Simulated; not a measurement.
# Si6Gd10, LDA: a self-consistent calculation at fixed positions

Program: an electronic-structure code (development build), plane waves with its own PAW datasets. The cell is strained, with displaced atoms. It was generated, and needn't be a real material.

## Input

Lengths are in Å, energies in eV and positions fractional. Keys for the starting density, mixing and convergence are left out.

```yaml
crystal:
  lattice:
    - [4.26086, 7.349713, 0.004164]
    - [-4.228342, 7.330939, -0.003444]
    - [0.005738, 0.000313, 6.377909]
  atoms:
    - { symbol: Si, position: [0.60659, 0.39002, 0.248067] }
    - { symbol: Si, position: [0.610524, 0.996461, 0.749519] }
    - { symbol: Si, position: [0.001501, 0.59749, 0.252844] }
    - { symbol: Si, position: [0.391456, 0.610697, 0.751845] }
    - { symbol: Si, position: [0.394715, 0.999148, 0.253616] }
    - { symbol: Si, position: [0.001393, 0.390538, 0.744801] }
    - { symbol: Gd, position: [0.331308, 0.333419, 0.001986] }
    - { symbol: Gd, position: [0.66179, 0.668965, 0.500199] }
    - { symbol: Gd, position: [0.665302, 0.659225, 0.00435] }
    - { symbol: Gd, position: [0.334668, 0.329264, 0.498345] }
    - { symbol: Gd, position: [0.245711, 0.755817, 0.251752] }
    - { symbol: Gd, position: [0.247784, 2.0e-06, 0.746553] }
    - { symbol: Gd, position: [0.008685, 0.236776, 0.25557] }
    - { symbol: Gd, position: [0.758949, 0.246189, 0.750134] }
    - { symbol: Gd, position: [0.761194, 4.0e-05, 0.245098] }
    - { symbol: Gd, position: [0.00731, 0.743902, 0.744597] }
kpoints:
  mp_grid: { grid: [3, 3, 3], shift: [0.0, 0.5, 0.0] }
magnetization:
  spin_polarized: false
scf:
  occupations: { method: fermi_dirac, width: 0.0322 }
  lower_state_search: "off"
hamiltonian:
  pseudopotentials: { kind: paw }
  xc: lda
basis:
  ecutwfc: 420
```

## Result

- Free energy: -94860.1900 eV per cell, -5928.7619 eV per atom (its zero depends on the PAW datasets)
- Energy extrapolated to zero smearing: -94859.4380 eV per cell
- Valence electrons: 204
- k-points at the start of the run: 14
- Spin: not polarised

Electrons near each atom are the smooth valence density's integral over a sphere (radii in Å: Si 1.40, Gd 1.40). The spheres may overlap, only waves up to 11 Å⁻¹ are summed, and the values aren't ionic charges.

| Atom | Electrons |
|---|---|
| Si 1 | 3.26 |
| Si 2 | 3.23 |
| Si 3 | 3.24 |
| Si 4 | 3.27 |
| Si 5 | 3.27 |
| Si 6 | 3.27 |
| Gd 7 | 15.95 |
| Gd 8 | 15.95 |
| Gd 9 | 15.95 |
| Gd 10 | 15.96 |
| Gd 11 | 15.88 |
| Gd 12 | 15.89 |
| Gd 13 | 15.89 |
| Gd 14 | 15.87 |
| Gd 15 | 15.87 |
| Gd 16 | 15.88 |

Long-wave Fourier components of the smooth valence density, as its integral over the cell times exp(-iG·r), in electrons:

| h k l | d, Å | Re | Im |
|---|---|---|---|
| 1 0 0 | 7.363 | -1.60 | -2.06 |
| 1 1 0 | 7.340 | -1.36 | -1.63 |
| 0 1 0 | 7.335 | -2.20 | -0.54 |
| 0 0 1 | 6.378 | -1.27 | -0.76 |
| 1 0 1 | 4.825 | -0.67 | 1.06 |
| 1 0 -1 | 4.817 | -0.44 | 0.96 |
| 0 1 -1 | 4.816 | -0.83 | 1.01 |
| 1 1 1 | 4.815 | 0.90 | -0.07 |
| 1 1 -1 | 4.814 | 0.38 | 1.27 |
| 0 1 1 | 4.809 | -1.14 | -1.81 |
| 2 1 0 | 4.248 | 22.5 | 3.26 |
| 1 -1 0 | 4.245 | 22.5 | 0.21 |
| 1 2 0 | 4.231 | 22.7 | 0.21 |
| 2 0 0 | 3.682 | -43.3 | -0.98 |

This state isn't known to be the ground state.
